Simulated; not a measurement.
# I2Pr2O2, B3LYP: a self-consistent calculation at fixed positions

Program: an electronic-structure code (development build), plane waves with its own PAW datasets. The cell is a known structure type with other elements put in, at an estimated volume. It was generated, and needn't be a real material.

## Input

Lengths are in Å, energies in eV and positions fractional. Keys for the starting density, mixing and convergence are left out.

```yaml
crystal:
  lattice:
    - [4.068947, 0.0, 0.0]
    - [0.0, 4.068947, 0.0]
    - [0.0, 0.0, 9.33697]
  atoms:
    - { symbol: I, position: [0.25, 0.25, 0.649] }
    - { symbol: I, position: [0.75, 0.75, 0.351] }
    - { symbol: Pr, position: [0.25, 0.25, 0.206], spin: 2.0 }
    - { symbol: Pr, position: [0.75, 0.75, 0.794], spin: 2.0 }
    - { symbol: O, position: [0.75, 0.25, 0.0] }
    - { symbol: O, position: [0.25, 0.75, 0.0] }
kpoints:
  mp_grid: { grid: [3, 3, 1], shift: [0, 0, 0] }
magnetization:
  spin_polarized: true
scf:
  occupations: { method: fermi_dirac }
hamiltonian:
  pseudopotentials: { kind: paw }
  xc: b3lyp
basis:
  ecutwfc: 420
```

## Result

The hybrid ran on the mesh above. Its free energy and density were then corrected to a 5×5×2 mesh, by adding the change that a BLYP run showed between the two meshes.

- Free energy: -30098.9820 eV per cell, -5016.4970 eV per atom (its zero depends on the PAW datasets)
- Valence electrons: 72
- Spin: collinear
- Total spin moment of the cell: about 3.9 μB

Electrons near each atom are the smooth valence density's integral over a sphere (radii in Å: I 1.40, Pr 1.40, O 0.95). The spheres may overlap, only waves up to 11 Å⁻¹ are summed, and the values aren't ionic charges. The spin moments are the program's own, from other spheres that don't overlap.

| Atom | Electrons | Spin moment, μB |
|---|---|---|
| I 1 | 15.27 | -0.01 |
| I 2 | 15.27 | -0.01 |
| Pr 3 | 10.23 | 2.08 |
| Pr 4 | 10.23 | 2.08 |
| O 5 | 5.45 | -0.31 |
| O 6 | 5.45 | -0.31 |

Long-wave Fourier components of the smooth valence density, as its integral over the cell times exp(-iG·r), in electrons:

| h k l | d, Å | Re | Im |
|---|---|---|---|
| 0 0 1 | 9.337 | -0.54 | 0.00 |
| 0 0 2 | 4.668 | -11.5 | 0.00 |
| 0 1 1 | 3.730 | 5.42 | 0.00 |
| 0 1 -1 | 3.730 | -5.42 | 0.00 |
| 1 0 1 | 3.730 | 5.42 | 0.00 |
| 1 0 -1 | 3.730 | -5.42 | 0.00 |
| 0 0 3 | 3.112 | 20.7 | 0.00 |
| 0 1 2 | 3.067 | -25.7 | 0.00 |
| 0 1 -2 | 3.067 | 25.7 | 0.00 |
| 1 0 2 | 3.067 | -25.7 | 0.00 |
| 1 0 -2 | 3.067 | 25.7 | 0.00 |
| 1 1 0 | 2.877 | -21.2 | 0.00 |
| 1 -1 0 | 2.877 | 21.4 | 0.00 |
| 1 1 1 | 2.750 | 16.9 | 0.00 |

This state isn't known to be the ground state. A hybrid can settle in a wrong state on a partly filled d or f shell, so these values are doubtful.
